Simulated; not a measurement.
# O5Cr2, a composed functional: a self-consistent calculation at fixed positions

Program: an electronic-structure code (development build), plane waves with its own PAW datasets. The cell is a crystal's, with a point defect. It was generated, and needn't be a real material.

## Input

Lengths are in Å, energies in eV and positions fractional. Keys for the starting density, mixing and convergence are left out.

```yaml
crystal:
  lattice:
    - [-5.78321, -0.058123, -0.01201]
    - [0.010015, -0.049397, 4.830474]
    - [0.048309, 4.093619, 2.371106]
  atoms:
    - { symbol: O, position: [0.009291, 0.427931, 0.040838] }
    - { symbol: O, position: [0.479643, 0.443057, 0.981493] }
    - { symbol: Cr, position: [0.760013, 0.371494, 0.843227] }
    - { symbol: Cr, position: [0.235367, 0.243433, 0.219668] }
    - { symbol: O, position: [0.745221, 0.230445, 0.497614] }
    - { symbol: O, position: [0.22291, 0.78114, 0.510479] }
    - { symbol: O, position: [0.743686, 0.79251, 0.403107] }
kpoints:
  mp_grid: { grid: [3, 4, 5], shift: [0.5, 0.5, 0.5] }
magnetization:
  spin_polarized: false
scf:
  occupations: { method: fermi_dirac, width: 0.0144 }
  lower_state_search: "off"
hamiltonian:
  pseudopotentials: { kind: paw }
  xc:
    exchange: { pbe: { weight: 1.0, kappa: 0.864, mu: 0.103 } }
    correlation: pbesol
total_charge: 1
basis:
  ecutwfc: 420
```

## Result

- Free energy: -9470.5335 eV per cell, -1352.9334 eV per atom (its zero depends on the PAW datasets)
- Energy extrapolated to zero smearing: -9470.5294 eV per cell
- Valence electrons: 57
- k-points at the start of the run: 30
- Spin: not polarised

Electrons near each atom are the smooth valence density's integral over a sphere (radii in Å: O 0.95, Cr 1.40). The spheres may overlap, only waves up to 11 Å⁻¹ are summed, and the values aren't ionic charges.

| Atom | Electrons |
|---|---|
| O 1 | 5.79 |
| O 2 | 5.53 |
| Cr 3 | 13.63 |
| Cr 4 | 14.62 |
| O 5 | 5.21 |
| O 6 | 5.25 |
| O 7 | 5.18 |

Long-wave Fourier components of the smooth valence density, as its integral over the cell times exp(-iG·r), in electrons:

| h k l | d, Å | Re | Im |
|---|---|---|---|
| 1 0 0 | 5.782 | 2.40 | 4.62 |
| 0 1 0 | 4.205 | -13.4 | -17.6 |
| 0 1 1 | 4.128 | -18.0 | -21.0 |
| 0 0 1 | 4.117 | 3.61 | -4.91 |
| 1 1 0 | 3.411 | 1.54 | -6.60 |
| 1 -1 0 | 3.390 | -1.79 | -4.52 |
| 1 0 -1 | 3.387 | 14.6 | 0.69 |
| 1 -1 -1 | 3.383 | -3.61 | 14.9 |
| 1 1 1 | 3.337 | 0.65 | 14.1 |
| 1 0 1 | 3.321 | -14.7 | -3.23 |
| 2 0 0 | 2.891 | -21.4 | -1.96 |
| 0 2 1 | 2.415 | 6.74 | 16.3 |
| 0 1 -1 | 2.408 | -9.91 | -5.44 |
| 2 1 0 | 2.390 | -2.91 | 5.67 |

This state isn't known to be the ground state.
